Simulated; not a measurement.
# Ba2Cr2N6, PBEsol with on-site exact exchange: a self-consistent calculation at fixed positions

Program: an electronic-structure code (development build), plane waves with its own PAW datasets. The cell is a known structure type with other elements put in, at an estimated volume. It was generated, and needn't be a real material.

## Input

Lengths are in Å, energies in eV and positions fractional. Keys for the starting density, mixing and convergence are left out.

```yaml
crystal:
  lattice:
    - [3.9893484, 0.0, 4.01269331]
    - [0.0, 3.9893484, 0.0]
    - [3.9893484, 0.0, -4.01269331]
  atoms:
    - { symbol: Ba, position: [0.0, 0.0, 0.0] }
    - { symbol: Ba, position: [0.5, 0.0, 0.5] }
    - { symbol: Cr, position: [0.00105, 0.5, 0.49895], spin: 3.0 }
    - { symbol: Cr, position: [0.50105, 0.5, 0.99895], spin: 3.0 }
    - { symbol: "N", position: [0.24235, 0.5, 0.25765] }
    - { symbol: "N", position: [0.74235, 0.5, 0.75765] }
    - { symbol: "N", position: [0.0065, 0.0, 0.4935] }
    - { symbol: "N", position: [0.5065, 0.0, 0.9935] }
    - { symbol: "N", position: [0.2565, 0.5, 0.7435] }
    - { symbol: "N", position: [0.7565, 0.5, 0.2435] }
kpoints:
  mp_grid: { grid: [3, 5, 3], shift: [0.0, 0.5, 0.0] }
magnetization:
  spin_polarized: true
scf:
  occupations: { method: cold, width: 0.2044 }
hamiltonian:
  pseudopotentials: { kind: paw }
  xc: pbesol
  hubbard:
    projectors: all-electron-ortho-atomic
    sites: [{ species: Cr, l: d, exx: { coeff: 0.14 } }]
basis:
  ecutwfc: 420
```

## Result

- Free energy: -20688.3006 eV per cell, -2068.8301 eV per atom (its zero depends on the PAW datasets)
- Energy extrapolated to zero smearing: -20688.3082 eV per cell
- Valence electrons: 78
- k-points at the start of the run: 12
- Spin: collinear
- Total spin moment of the cell: about -2.0 μB

Electrons near each atom are the smooth valence density's integral over a sphere (radii in Å: Ba 1.40, Cr 1.40, N 1.02). The spheres may overlap, only waves up to 11 Å⁻¹ are summed, and the values aren't ionic charges. The spin moments are the program's own, from other spheres that don't overlap.

| Atom | Electrons | Spin moment, μB |
|---|---|---|
| Ba 1 | 7.48 | -0.06 |
| Ba 2 | 7.48 | -0.06 |
| Cr 3 | 14.22 | 1.20 |
| Cr 4 | 14.22 | 1.20 |
| N 5 | 4.67 | -0.63 |
| N 6 | 4.67 | -0.63 |
| N 7 | 4.67 | -0.65 |
| N 8 | 4.67 | -0.65 |
| N 9 | 4.68 | -0.64 |
| N 10 | 4.68 | -0.64 |

Long-wave Fourier components of the smooth valence density, as its integral over the cell times exp(-iG·r), in electrons:

| h k l | d, Å | Re | Im |
|---|---|---|---|
| 1 0 -1 | 4.013 | -19.0 | 2.40 |
| 0 1 0 | 3.989 | -19.0 | 0.00 |
| 1 0 1 | 3.989 | -19.0 | 0.00 |
| 0 0 2 | 2.829 | 17.4 | 0.87 |
| 1 1 -1 | 2.829 | 17.4 | -0.87 |
| 1 -1 -1 | 2.829 | 17.4 | -0.87 |
| 2 0 0 | 2.829 | 17.4 | -0.87 |
| 1 1 1 | 2.821 | 17.3 | 0.00 |
| 1 -1 1 | 2.821 | 17.3 | 0.00 |
| 0 1 2 | 2.308 | 3.67 | 0.12 |
| 0 1 -2 | 2.308 | 3.67 | -0.12 |
| 2 1 0 | 2.308 | 3.67 | -0.12 |
| 2 -1 0 | 2.308 | 3.67 | -0.12 |
| 2 0 -2 | 2.006 | 26.8 | -0.93 |

This state isn't known to be the ground state.
